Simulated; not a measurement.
# Ca2Al4Ge4C, a composed functional: a self-consistent calculation at fixed positions

Program: an electronic-structure code (development build), plane waves with its own PAW datasets. The cell is a crystal's, with a point defect. It was generated, and needn't be a real material.

## Input

Lengths are in Å, energies in eV and positions fractional. Keys for the starting density, mixing and convergence are left out.

```yaml
crystal:
  lattice:
    - [6.512975, 3.515842, -0.212021]
    - [-2.273484, 3.693364, -0.081352]
    - [-0.112284, -0.226268, 7.583491]
  atoms:
    - { symbol: Ca, position: [0.010774, 0.006099, 0.004897] }
    - { symbol: Ca, position: [0.492603, 0.516405, 0.9906] }
    - { symbol: Al, position: [0.170126, 0.488856, 0.637707] }
    - { symbol: Al, position: [0.662479, 0.993132, 0.620902] }
    - { symbol: Al, position: [0.330915, 0.994468, 0.362913] }
    - { symbol: Al, position: [0.823627, 0.549001, 0.386833] }
    - { symbol: Ge, position: [0.133319, 0.498496, 0.264634] }
    - { symbol: Ge, position: [0.662574, 0.962503, 0.280377] }
    - { symbol: Ge, position: [0.336141, 0.992644, 0.717509] }
    - { symbol: Ge, position: [0.834608, 0.491216, 0.726485] }
    - { symbol: C, position: [0.560582, 0.534614, 0.617048] }
kpoints:
  mp_grid: { grid: [3, 4, 3], shift: [0.5, 0.0, 0.5] }
magnetization:
  spin_polarized: false
scf:
  occupations: { method: gaussian, width: 0.1602 }
  lower_state_search: "off"
hamiltonian:
  pseudopotentials: { kind: paw }
  xc: { exchange: r2scan, correlation: pbe }
basis:
  ecutwfc: 500
```

## Result

- Free energy: -23265.2413 eV per cell, -2115.0219 eV per atom (its zero depends on the PAW datasets)
- Energy extrapolated to zero smearing: -23265.2184 eV per cell
- Valence electrons: 92
- k-points at the start of the run: 19
- Spin: not polarised

Electrons near each atom are the smooth valence density's integral over a sphere (radii in Å: Ca 1.40, Al 1.40, Ge 1.40, C 1.06). The spheres may overlap, only waves up to 11 Å⁻¹ are summed, and the values aren't ionic charges.

| Atom | Electrons |
|---|---|
| Ca 1 | 8.33 |
| Ca 2 | 8.32 |
| Al 3 | 1.96 |
| Al 4 | 2.25 |
| Al 5 | 1.91 |
| Al 6 | 2.07 |
| Ge 7 | 13.06 |
| Ge 8 | 13.15 |
| Ge 9 | 13.09 |
| Ge 10 | 13.18 |
| C 11 | 3.47 |

Long-wave Fourier components of the smooth valence density, as its integral over the cell times exp(-iG·r), in electrons:

| h k l | d, Å | Re | Im |
|---|---|---|---|
| 0 0 1 | 7.570 | 0.10 | 2.64 |
| 1 0 0 | 7.380 | -1.82 | 1.84 |
| 1 0 -1 | 5.444 | 3.09 | 1.96 |
| 1 0 1 | 5.138 | 3.53 | -7.23 |
| 0 1 0 | 4.327 | -3.26 | 4.06 |
| 1 -1 0 | 3.832 | -8.52 | 0.77 |
| 0 1 -1 | 3.823 | -1.86 | 1.52 |
| 0 0 2 | 3.785 | -28.3 | -3.88 |
| 0 1 1 | 3.694 | 2.72 | -3.00 |
| 2 0 0 | 3.690 | -3.39 | -3.74 |
| 1 1 0 | 3.642 | -11.9 | -6.05 |
| 1 0 -2 | 3.450 | -0.28 | -2.40 |
| 1 -1 1 | 3.426 | 47.3 | 2.04 |
| 1 -1 -1 | 3.412 | -18.8 | 1.00 |

This state isn't known to be the ground state.
